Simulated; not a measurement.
# Y2Pd4Si3, r2SCAN: a self-consistent calculation at fixed positions

Program: an electronic-structure code (development build), plane waves with its own PAW datasets. The cell is a crystal's, with a point defect. It was generated, and needn't be a real material.

## Input

Lengths are in Å, energies in eV and positions fractional. Keys for the starting density, mixing and convergence are left out.

```yaml
crystal:
  lattice:
    - [-2.018551, 2.080395, 4.898157]
    - [4.138099, 0.019263, 0.034257]
    - [2.057076, 6.309533, -4.910656]
  atoms:
    - { symbol: "Y", position: [0.936812, 0.98207, 0.000245] }
    - { symbol: "Y", position: [0.494695, 0.922042, 0.518851] }
    - { symbol: Pd, position: [0.168998, 0.293869, 0.653288] }
    - { symbol: Pd, position: [0.578357, 0.196001, 0.101908] }
    - { symbol: Pd, position: [0.381243, 0.752412, 0.850956] }
    - { symbol: Pd, position: [0.786611, 0.610674, 0.353696] }
    - { symbol: Si, position: [0.54252, 0.364463, 0.825028] }
    - { symbol: Si, position: [0.424471, 0.600431, 0.186528] }
    - { symbol: Si, position: [0.954794, 0.645777, 0.690793] }
kpoints:
  mp_grid: { grid: [4, 5, 3], shift: [0.5, 0.5, 0.5] }
magnetization:
  spin_polarized: false
scf:
  occupations: { method: fermi_dirac }
  lower_state_search: "off"
hamiltonian:
  pseudopotentials: { kind: paw }
  xc: r2scan
basis:
  ecutwfc: 500
```

## Result

- Free energy: -37584.2840 eV per cell, -4176.0316 eV per atom (its zero depends on the PAW datasets)
- Energy extrapolated to zero smearing: -37584.2120 eV per cell
- Valence electrons: 106
- k-points at the start of the run: 30
- Spin: not polarised

Electrons near each atom are the smooth valence density's integral over a sphere (radii in Å: Y 1.40, Pd 1.40, Si 1.40). The spheres may overlap, only waves up to 11 Å⁻¹ are summed, and the values aren't ionic charges.

| Atom | Electrons |
|---|---|
| Y 1 | 8.78 |
| Y 2 | 8.80 |
| Pd 3 | 17.82 |
| Pd 4 | 17.74 |
| Pd 5 | 17.95 |
| Pd 6 | 17.55 |
| Si 7 | 4.62 |
| Si 8 | 3.97 |
| Si 9 | 3.67 |

Long-wave Fourier components of the smooth valence density, as its integral over the cell times exp(-iG·r), in electrons:

| h k l | d, Å | Re | Im |
|---|---|---|---|
| 0 0 1 | 7.726 | 5.28 | 8.01 |
| 1 0 0 | 5.159 | -16.9 | 1.61 |
| 1 0 -1 | 4.918 | -44.3 | -2.36 |
| 0 0 2 | 3.863 | 0.70 | -2.32 |
| 1 0 1 | 3.854 | 19.4 | 3.75 |
| 0 1 0 | 3.837 | -0.98 | 1.36 |
| 1 -1 -1 | 3.791 | 16.9 | -0.38 |
| 0 1 1 | 3.669 | 11.6 | -0.33 |
| 1 -1 0 | 3.623 | -2.28 | 1.30 |
| 1 0 -2 | 3.566 | 6.38 | 8.25 |
| 0 1 -1 | 3.243 | 11.9 | -5.15 |
| 1 -1 -2 | 3.220 | -8.28 | 0.16 |
| 0 1 2 | 2.959 | -21.2 | -12.1 |
| 1 -1 1 | 2.932 | -33.3 | 0.07 |

This state isn't known to be the ground state.
